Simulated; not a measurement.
# I6BeCs2, HSE06: a self-consistent calculation at fixed positions

Program: an electronic-structure code (development build), plane waves with its own PAW datasets. The cell is a known structure type with other elements put in, then strained and with its atoms displaced. It was generated, and needn't be a real material.

## Input

Lengths are in Å, energies in eV and positions fractional. Keys for the starting density, mixing and convergence are left out.

```yaml
crystal:
  lattice:
    - [0.023489, 5.498654, 5.525567]
    - [5.531325, 0.007173, 5.541883]
    - [5.529369, 5.513014, 0.009129]
  atoms:
    - { symbol: I, position: [0.800657, 0.228157, 0.251436] }
    - { symbol: I, position: [0.229351, 0.813994, 0.205731] }
    - { symbol: I, position: [0.27068, 0.702919, 0.780891] }
    - { symbol: I, position: [0.745037, 0.218112, 0.769765] }
    - { symbol: I, position: [0.268072, 0.194403, 0.785827] }
    - { symbol: I, position: [0.800283, 0.803507, 0.206417] }
    - { symbol: Be, position: [0.995306, 0.00157, 0.988818] }
    - { symbol: Cs, position: [0.257902, 0.211959, 0.277529] }
    - { symbol: Cs, position: [0.772613, 0.710101, 0.776374] }
kpoints:
  mp_grid: { grid: [2, 2, 2], shift: [0, 0, 0] }
magnetization:
  spin_polarized: false
scf:
  occupations: { method: fermi_dirac, width: 0.1108 }
hamiltonian:
  pseudopotentials: { kind: paw }
  xc: hse06
basis:
  ecutwfc: 420
```

## Result

The hybrid ran on the mesh above. Its free energy and density were then corrected to a 3×3×3 mesh, by adding the change that a PBE run showed between the two meshes.

- Free energy: -56554.5967 eV per cell, -6283.8441 eV per atom (its zero depends on the PAW datasets)
- Valence electrons: 122
- k-points at the start of the run: 8
- Spin: not polarised

Electrons near each atom are the smooth valence density's integral over a sphere (radii in Å: I 1.40, Be 1.31, Cs 1.40). The spheres may overlap, only waves up to 11 Å⁻¹ are summed, and the values aren't ionic charges.

| Atom | Electrons |
|---|---|
| I 1 | 15.10 |
| I 2 | 15.08 |
| I 3 | 15.09 |
| I 4 | 15.10 |
| I 5 | 15.07 |
| I 6 | 15.21 |
| Be 7 | 1.95 |
| Cs 8 | 6.70 |
| Cs 9 | 6.70 |

Long-wave Fourier components of the smooth valence density, as its integral over the cell times exp(-iG·r), in electrons:

| h k l | d, Å | Re | Im |
|---|---|---|---|
| 1 1 1 | 6.385 | 2.65 | -0.60 |
| 0 1 0 | 6.374 | 17.9 | -1.40 |
| 0 0 1 | 6.371 | 17.4 | 0.55 |
| 1 0 0 | 6.349 | 9.16 | -1.08 |
| 1 1 0 | 5.529 | 19.7 | 2.74 |
| 0 1 1 | 5.519 | 17.2 | -3.94 |
| 1 0 1 | 5.502 | 16.9 | -15.4 |
| 1 2 1 | 3.915 | -12.2 | 2.21 |
| 1 1 2 | 3.904 | -14.1 | -3.49 |
| 0 1 -1 | 3.903 | -9.46 | 15.3 |
| 2 1 1 | 3.898 | -13.2 | -3.02 |
| 1 0 -1 | 3.897 | -12.3 | 9.10 |
| 1 -1 0 | 3.889 | -12.3 | -1.80 |
| 1 2 0 | 3.336 | -8.87 | 0.57 |

This state isn't known to be the ground state.
